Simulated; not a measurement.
# Cu2Ti4S8, r2SCAN: a self-consistent calculation at fixed positions

Program: an electronic-structure code (development build), plane waves with its own PAW datasets. The cell is a slab in vacuum. It was generated, and needn't be a real material.

## Input

Lengths are in Å, energies in eV and positions fractional. Keys for the starting density, mixing and convergence are left out.

```yaml
crystal:
  lattice:
    - [7.146625, 0.0, 0.0]
    - [3.573671, -6.186638, 0.0]
    - [0.0, 0.0, 15.555983]
  atoms:
    - { symbol: Cu, position: [0.387516, 0.315311, 0.278298] }
    - { symbol: Cu, position: [0.000553, 0.08414, 0.197804] }
    - { symbol: Ti, position: [0.525845, 0.51147, 0.0614] }
    - { symbol: Ti, position: [0.057087, 0.533537, 0.035514] }
    - { symbol: Ti, position: [0.539141, 0.063627, 0.052929] }
    - { symbol: Ti, position: [0.671598, 0.739108, 0.242208] }
    - { symbol: S, position: [0.541879, 0.539347, 0.343071] }
    - { symbol: S, position: [0.380384, 0.851641, 0.1346] }
    - { symbol: S, position: [0.528027, 0.061724, 0.33511] }
    - { symbol: S, position: [0.076969, 0.029748, 0.335233] }
    - { symbol: S, position: [0.029106, 0.535327, 0.308015] }
    - { symbol: S, position: [0.803807, 0.902701, 0.155547] }
    - { symbol: S, position: [0.379445, 0.330143, 0.138961] }
    - { symbol: S, position: [0.859773, 0.418019, 0.165187] }
kpoints:
  mp_grid: { grid: [3, 3, 1], shift: [0.0, 0.0, 0.0] }
magnetization:
  spin_polarized: false
scf:
  occupations: { method: gaussian, width: 0.0558 }
  lower_state_search: "off"
hamiltonian:
  pseudopotentials: { kind: paw }
  xc: r2scan
basis:
  ecutwfc: 500
```

## Result

- Free energy: -30524.2734 eV per cell, -2180.3052 eV per atom (its zero depends on the PAW datasets)
- Energy extrapolated to zero smearing: -30524.2581 eV per cell
- Valence electrons: 134
- k-points at the start of the run: 5
- Spin: not polarised

Electrons near each atom are the smooth valence density's integral over a sphere (radii in Å: Cu 1.40, Ti 1.40, S 1.32). The spheres may overlap, only waves up to 11 Å⁻¹ are summed, and the values aren't ionic charges.

| Atom | Electrons |
|---|---|
| Cu 1 | 19.41 |
| Cu 2 | 18.72 |
| Ti 3 | 10.66 |
| Ti 4 | 10.40 |
| Ti 5 | 10.99 |
| Ti 6 | 11.05 |
| S 7 | 5.00 |
| S 8 | 5.38 |
| S 9 | 5.80 |
| S 10 | 4.96 |
| S 11 | 5.15 |
| S 12 | 5.48 |
| S 13 | 5.68 |
| S 14 | 5.46 |

Long-wave Fourier components of the smooth valence density, as its integral over the cell times exp(-iG·r), in electrons:

| h k l | d, Å | Re | Im |
|---|---|---|---|
| 0 0 1 | 15.556 | 38.8 | -97.8 |
| 0 0 2 | 7.778 | -33.3 | -27.2 |
| 1 1 0 | 6.189 | -8.87 | 10.7 |
| 1 0 0 | 6.188 | -14.1 | -1.20 |
| 0 1 0 | 6.187 | -3.28 | -16.4 |
| 1 1 1 | 5.750 | 0.56 | 7.11 |
| 1 1 -1 | 5.750 | -7.78 | 0.36 |
| 1 0 1 | 5.750 | -3.37 | 10.5 |
| 1 0 -1 | 5.750 | -2.00 | -4.12 |
| 0 1 1 | 5.749 | -19.0 | -3.46 |
| 0 1 -1 | 5.749 | 10.8 | 3.41 |
| 0 0 3 | 5.185 | 10.5 | 5.27 |
| 1 1 2 | 4.843 | -8.82 | -0.72 |
| 1 1 -2 | 4.843 | 3.10 | 9.32 |

This state isn't known to be the ground state.
